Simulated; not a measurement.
# Pr2Co2SiC, r2SCAN: a self-consistent calculation at fixed positions

Program: an electronic-structure code (development build), plane waves with its own PAW datasets. The cell matches entry 4338730 of the Crystallography Open Database, at 1.012 times its volume per atom.

## Input

Lengths are in Å, energies in eV and positions fractional. Keys for the starting density, mixing and convergence are left out.

```yaml
crystal:
  lattice:
    - [-2.00956632, 3.06568437, 4.51295168]
    - [2.00956632, -3.06568437, 4.51295168]
    - [2.00956632, 3.06568437, -4.51295168]
  atoms:
    - { symbol: Pr, position: [0.30991, 0.80991, 0.5] }
    - { symbol: Pr, position: [0.69009, 0.19009, 0.5] }
    - { symbol: Co, position: [0.7956, 0.5, 0.2956] }
    - { symbol: Co, position: [0.2044, 0.5, 0.7044] }
    - { symbol: Si, position: [0.0, 0.0, 0.0] }
    - { symbol: C, position: [0.5, 0.5, 0.0] }
kpoints:
  mp_grid: { grid: [4, 5, 5], shift: [0.0, 0.0, 0.0] }
magnetization:
  spin_polarized: true
scf:
  occupations: { method: fermi_dirac }
hamiltonian:
  pseudopotentials: { kind: paw }
  xc: r2scan
basis:
  ecutwfc: 500
```

## Result

- Free energy: -25053.8627 eV per cell, -4175.6438 eV per atom (its zero depends on the PAW datasets)
- Energy extrapolated to zero smearing: -25053.7630 eV per cell
- Valence electrons: 68
- k-points at the start of the run: 51
- Spin: collinear
- Total spin moment of the cell: about 5.2 μB

Electrons near each atom are the smooth valence density's integral over a sphere (radii in Å: Pr 1.40, Co 1.39, Si 1.40, C 1.06). The spheres may overlap, only waves up to 11 Å⁻¹ are summed, and the values aren't ionic charges. The spin moments are the program's own, from other spheres that don't overlap.

| Atom | Electrons | Spin moment, μB |
|---|---|---|
| Pr 1 | 10.45 | 2.10 |
| Pr 2 | 10.45 | 2.10 |
| Co 3 | 17.23 | 0.28 |
| Co 4 | 17.23 | 0.28 |
| Si 5 | 3.46 | -0.01 |
| C 6 | 3.94 | 0.01 |

Long-wave Fourier components of the smooth valence density, as its integral over the cell times exp(-iG·r), in electrons:

| h k l | d, Å | Re | Im |
|---|---|---|---|
| 0 1 -1 | 5.072 | 0.97 | 0.00 |
| 1 0 0 | 5.072 | 0.97 | 0.00 |
| 1 1 -1 | 4.513 | 22.7 | 0.00 |
| 1 0 -1 | 3.672 | -23.5 | 0.00 |
| 0 1 0 | 3.672 | -23.5 | 0.00 |
| 0 0 1 | 3.361 | -16.5 | 0.00 |
| 1 -1 0 | 3.361 | -16.5 | 0.00 |
| 1 -1 1 | 3.066 | -6.26 | 0.00 |
| 1 2 -2 | 2.701 | 14.0 | 0.00 |
| 2 1 -1 | 2.701 | 14.0 | 0.00 |
| 1 1 -2 | 2.696 | 3.12 | 0.00 |
| 1 1 0 | 2.696 | 3.12 | 0.00 |
| 2 0 -1 | 2.696 | 3.12 | 0.00 |
| 0 2 -1 | 2.696 | 3.12 | 0.00 |

This state isn't known to be the ground state. An open f shell has many self-consistent states, and a run often ends in a higher one.
